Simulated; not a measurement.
# ErSb, a composed functional: a self-consistent calculation at fixed positions

Program: an electronic-structure code (development build), plane waves with its own PAW datasets. The cell matches entry 9008629 of the Crystallography Open Database, at 0.980 times its volume per atom.

## Input

Lengths are in Å, energies in eV and positions fractional. Keys for the starting density, mixing and convergence are left out.

```yaml
crystal:
  lattice:
    - [0.0, 3.03244021, 3.03244021]
    - [3.03244021, 0.0, 3.03244021]
    - [3.03244021, 3.03244021, 0.0]
  atoms:
    - { symbol: Er, position: [0.0, 0.0, 0.0] }
    - { symbol: Sb, position: [0.5, 0.5, 0.5] }
kpoints:
  mp_grid: { grid: [5, 5, 5], shift: [0.0, 0.0, 0.0] }
magnetization:
  spin_polarized: false
scf:
  occupations: { method: fermi_dirac }
  lower_state_search: "off"
hamiltonian:
  pseudopotentials: { kind: paw }
  xc:
    exchange: { pbe: { weight: 1.0, kappa: 0.804, mu: 0.1632 } }
    correlation: pbe
basis:
  ecutwfc: 420
```

## Result

- Free energy: -18449.3542 eV per cell, -9224.6771 eV per atom (its zero depends on the PAW datasets)
- Energy extrapolated to zero smearing: -18449.0812 eV per cell
- Valence electrons: 37
- k-points at the start of the run: 10
- Spin: not polarised

Electrons near each atom are the smooth valence density's integral over a sphere (radii in Å: Er 1.40, Sb 1.40). The spheres may overlap, only waves up to 11 Å⁻¹ are summed, and the values aren't ionic charges.

| Atom | Electrons |
|---|---|
| Er 1 | 20.00 |
| Sb 2 | 13.29 |

Long-wave Fourier components of the smooth valence density, as its integral over the cell times exp(-iG·r), in electrons:

| h k l | d, Å | Re | Im |
|---|---|---|---|
| 0 0 1 | 3.502 | 5.84 | 0.00 |
| 0 1 0 | 3.502 | 5.84 | 0.00 |
| 1 0 0 | 3.502 | 5.84 | 0.00 |
| 1 1 1 | 3.502 | 5.84 | 0.00 |
| 0 1 1 | 3.032 | 23.6 | 0.00 |
| 1 0 1 | 3.032 | 23.6 | 0.00 |
| 1 1 0 | 3.032 | 23.6 | 0.00 |
| 0 1 -1 | 2.144 | 17.4 | 0.00 |
| 1 0 -1 | 2.144 | 17.4 | 0.00 |
| 1 1 2 | 2.144 | 17.4 | 0.00 |
| 1 2 1 | 2.144 | 17.4 | 0.00 |
| 1 -1 0 | 2.144 | 17.4 | 0.00 |
| 2 1 1 | 2.144 | 17.4 | 0.00 |
| 0 1 2 | 1.829 | 4.03 | 0.00 |

This state isn't known to be the ground state.
